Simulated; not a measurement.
# CeZn2P2, a composed functional: a self-consistent calculation at fixed positions

Program: an electronic-structure code (development build), plane waves with its own PAW datasets. The cell is a known structure type with other elements put in, then strained and with its atoms displaced. It was generated, and needn't be a real material.

## Input

Lengths are in Å, energies in eV and positions fractional. Keys for the starting density, mixing and convergence are left out.

```yaml
crystal:
  lattice:
    - [-0.001424, 4.17587, 0.021609]
    - [4.069183, -0.001424, 0.021827]
    - [2.007398, 2.061006, -4.922279]
  atoms:
    - { symbol: Ce, position: [0.007211, 0.994029, 0.989459] }
    - { symbol: Zn, position: [0.747021, 0.257225, 0.495505] }
    - { symbol: Zn, position: [0.250739, 0.74626, 0.500292] }
    - { symbol: P, position: [0.373746, 0.393535, 0.245752] }
    - { symbol: P, position: [0.622021, 0.624167, 0.752308] }
kpoints:
  mp_grid: { grid: [3, 3, 2], shift: [0, 0, 0] }
magnetization:
  spin_polarized: false
scf:
  occupations: { method: fermi_dirac, width: 0.0487 }
hamiltonian:
  pseudopotentials: { kind: paw }
  xc:
    exchange: pbe
    correlation: pbe
    exx: { coeff: 0.191, omega: 0.269 }
basis:
  ecutwfc: 420
```

## Result

The hybrid ran on the mesh above. Its free energy and density were then corrected to a 5×5×4 mesh, by adding the change that a PBE run showed between the two meshes.

- Free energy: -14729.3796 eV per cell, -2945.8759 eV per atom (its zero depends on the PAW datasets)
- Valence electrons: 46
- k-points at the start of the run: 10
- Spin: not polarised

Electrons near each atom are the smooth valence density's integral over a sphere (radii in Å: Ce 1.40, Zn 1.40, P 1.39). The spheres may overlap, only waves up to 11 Å⁻¹ are summed, and the values aren't ionic charges.

| Atom | Electrons |
|---|---|
| Ce 1 | 9.36 |
| Zn 2 | 11.63 |
| Zn 3 | 11.65 |
| P 4 | 4.80 |
| P 5 | 4.80 |

Long-wave Fourier components of the smooth valence density, as its integral over the cell times exp(-iG·r), in electrons:

| h k l | d, Å | Re | Im |
|---|---|---|---|
| 0 0 1 | 4.944 | -12.4 | 0.28 |
| 1 0 0 | 3.861 | 2.36 | -0.36 |
| 1 0 1 | 3.832 | 3.04 | 0.07 |
| 0 1 0 | 3.777 | 1.66 | 0.49 |
| 0 1 1 | 3.749 | 3.01 | 0.85 |
| 1 -1 0 | 2.915 | -9.03 | -0.44 |
| 1 1 1 | 2.913 | -9.03 | -0.02 |
| 1 0 -1 | 2.600 | 5.01 | -0.37 |
| 0 1 -1 | 2.575 | 5.65 | -0.21 |
| 1 0 2 | 2.574 | 4.27 | 0.32 |
| 0 1 2 | 2.548 | 4.80 | 0.48 |
| 1 1 0 | 2.526 | 18.5 | -0.08 |
| 1 -1 1 | 2.512 | 18.4 | 0.42 |
| 1 -1 -1 | 2.511 | 18.1 | -0.40 |

This state isn't known to be the ground state.
